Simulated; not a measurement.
# SbCl6K2, PBEsol: a self-consistent calculation at fixed positions

Program: an electronic-structure code (development build), plane waves with its own PAW datasets. The cell is a known structure type with other elements put in, then strained and with its atoms displaced. It was generated, and needn't be a real material.

## Input

Lengths are in Å, energies in eV and positions fractional. Keys for the starting density, mixing and convergence are left out.

```yaml
crystal:
  lattice:
    - [0.005512, 5.02828, 4.984757]
    - [5.011153, 0.108171, 4.882098]
    - [5.172896, 5.087365, -0.053573]
  atoms:
    - { symbol: Sb, position: [0.009459, 0.041189, 0.982653] }
    - { symbol: Cl, position: [0.759387, 0.274145, 0.23864] }
    - { symbol: Cl, position: [0.271275, 0.714516, 0.174512] }
    - { symbol: Cl, position: [0.20122, 0.754663, 0.774675] }
    - { symbol: Cl, position: [0.812927, 0.293283, 0.709223] }
    - { symbol: Cl, position: [0.242053, 0.2893, 0.773359] }
    - { symbol: Cl, position: [0.784868, 0.727683, 0.252369] }
    - { symbol: K, position: [0.238699, 0.213314, 0.260235] }
    - { symbol: K, position: [0.819162, 0.738678, 0.669999] }
kpoints:
  mp_grid: { grid: [3, 3, 3], shift: [0.0, 0.5, 0.5] }
magnetization:
  spin_polarized: false
scf:
  occupations: { method: fermi_dirac }
  lower_state_search: "off"
hamiltonian:
  pseudopotentials: { kind: paw }
  xc: pbesol
basis:
  ecutwfc: 420
```

## Result

- Free energy: -15815.8513 eV per cell, -1757.3168 eV per atom (its zero depends on the PAW datasets)
- Energy extrapolated to zero smearing: -15815.8109 eV per cell
- Valence electrons: 75
- k-points at the start of the run: 14
- Spin: not polarised

Electrons near each atom are the smooth valence density's integral over a sphere (radii in Å: Sb 1.40, Cl 1.28, K 1.40). The spheres may overlap, only waves up to 11 Å⁻¹ are summed, and the values aren't ionic charges.

| Atom | Electrons |
|---|---|
| Sb 1 | 13.17 |
| Cl 2 | 6.18 |
| Cl 3 | 6.25 |
| Cl 4 | 6.20 |
| Cl 5 | 6.24 |
| Cl 6 | 6.22 |
| Cl 7 | 6.16 |
| K 8 | 7.79 |
| K 9 | 7.81 |

Long-wave Fourier components of the smooth valence density, as its integral over the cell times exp(-iG·r), in electrons:

| h k l | d, Å | Re | Im |
|---|---|---|---|
| 0 0 1 | 5.896 | 11.7 | 0.76 |
| 1 1 1 | 5.814 | 14.0 | -1.85 |
| 1 0 0 | 5.807 | 21.3 | -1.63 |
| 0 1 0 | 5.650 | 7.26 | -2.53 |
| 0 1 1 | 5.085 | 8.45 | -3.23 |
| 1 0 1 | 5.002 | 9.17 | -1.91 |
| 1 1 0 | 4.958 | 7.65 | -4.33 |
| 1 1 2 | 3.627 | 13.2 | -1.69 |
| 1 0 -1 | 3.607 | 9.26 | -12.1 |
| 2 1 1 | 3.540 | 13.5 | 2.29 |
| 1 -1 0 | 3.508 | 11.7 | -1.72 |
| 0 1 -1 | 3.503 | 11.8 | -1.71 |
| 1 2 1 | 3.496 | 9.45 | 2.65 |
| 0 1 2 | 3.108 | 16.6 | 4.17 |

This state isn't known to be the ground state.
